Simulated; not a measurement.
# Yb4F8W2, a composed functional: a self-consistent calculation at fixed positions

Program: an electronic-structure code (development build), plane waves with its own PAW datasets. The cell is a known structure type with other elements put in, at an estimated volume. It was generated, and needn't be a real material.

## Input

Lengths are in Å, energies in eV and positions fractional. Keys for the starting density, mixing and convergence are left out.

```yaml
crystal:
  lattice:
    - [5.543966, 3.379483, 0.0]
    - [5.543966, -3.379483, 0.0]
    - [0.055763, 0.0, -5.675145]
  atoms:
    - { symbol: Yb, position: [0.188, 0.464, 0.805] }
    - { symbol: Yb, position: [0.536, 0.812, 0.695] }
    - { symbol: Yb, position: [0.812, 0.536, 0.195] }
    - { symbol: Yb, position: [0.464, 0.188, 0.305] }
    - { symbol: F, position: [0.484, 0.236, 0.621] }
    - { symbol: F, position: [0.764, 0.516, 0.879] }
    - { symbol: F, position: [0.516, 0.764, 0.379] }
    - { symbol: F, position: [0.236, 0.484, 0.121] }
    - { symbol: F, position: [0.031, 0.191, 0.437] }
    - { symbol: F, position: [0.809, 0.969, 0.063] }
    - { symbol: F, position: [0.969, 0.809, 0.563] }
    - { symbol: F, position: [0.191, 0.031, 0.937] }
    - { symbol: W, position: [0.8298, 0.1702, 0.75] }
    - { symbol: W, position: [0.1702, 0.8298, 0.25] }
kpoints:
  mp_grid: { grid: [3, 3, 3], shift: [0.0, 0.0, 0.0] }
magnetization:
  spin_polarized: false
scf:
  occupations: { method: gaussian, width: 0.0127 }
  lower_state_search: "off"
hamiltonian:
  pseudopotentials: { kind: paw }
  xc: { exchange: { pbe: 0.77, rpw86: 0.23 }, correlation: lyp }
basis:
  ecutwfc: 420
```

## Result

- Free energy: -82462.3025 eV per cell, -5890.1645 eV per atom (its zero depends on the PAW datasets)
- Energy extrapolated to zero smearing: -82462.3017 eV per cell
- Valence electrons: 180
- k-points at the start of the run: 10
- Spin: not polarised

Electrons near each atom are the smooth valence density's integral over a sphere (radii in Å: Yb 1.40, F 0.96, W 1.40). The spheres may overlap, only waves up to 11 Å⁻¹ are summed, and the values aren't ionic charges.

| Atom | Electrons |
|---|---|
| Yb 1 | 22.68 |
| Yb 2 | 22.68 |
| Yb 3 | 22.68 |
| Yb 4 | 22.68 |
| F 5 | 6.92 |
| F 6 | 6.92 |
| F 7 | 6.92 |
| F 8 | 6.92 |
| F 9 | 6.70 |
| F 10 | 6.70 |
| F 11 | 6.70 |
| F 12 | 6.70 |
| W 13 | 12.23 |
| W 14 | 12.23 |

Long-wave Fourier components of the smooth valence density, as its integral over the cell times exp(-iG·r), in electrons:

| h k l | d, Å | Re | Im |
|---|---|---|---|
| 0 1 0 | 5.771 | -8.49 | 0.00 |
| 1 0 0 | 5.771 | -8.49 | 0.00 |
| 1 1 0 | 5.544 | -25.7 | 0.00 |
| 0 1 1 | 4.057 | -24.4 | 0.00 |
| 1 0 1 | 4.057 | 24.4 | 0.00 |
| 0 1 -1 | 4.036 | -15.7 | 0.00 |
| 1 0 -1 | 4.036 | 15.7 | 0.00 |
| 1 -1 0 | 3.380 | -7.98 | 0.00 |
| 1 2 0 | 3.243 | 55.9 | 0.00 |
| 2 1 0 | 3.243 | 55.9 | 0.00 |
| 1 -1 1 | 2.904 | -50.6 | 0.00 |
| 1 -1 -1 | 2.904 | 50.6 | 0.00 |
| 0 2 0 | 2.886 | 0.24 | 0.00 |
| 2 0 0 | 2.886 | 0.24 | 0.00 |

This state isn't known to be the ground state.
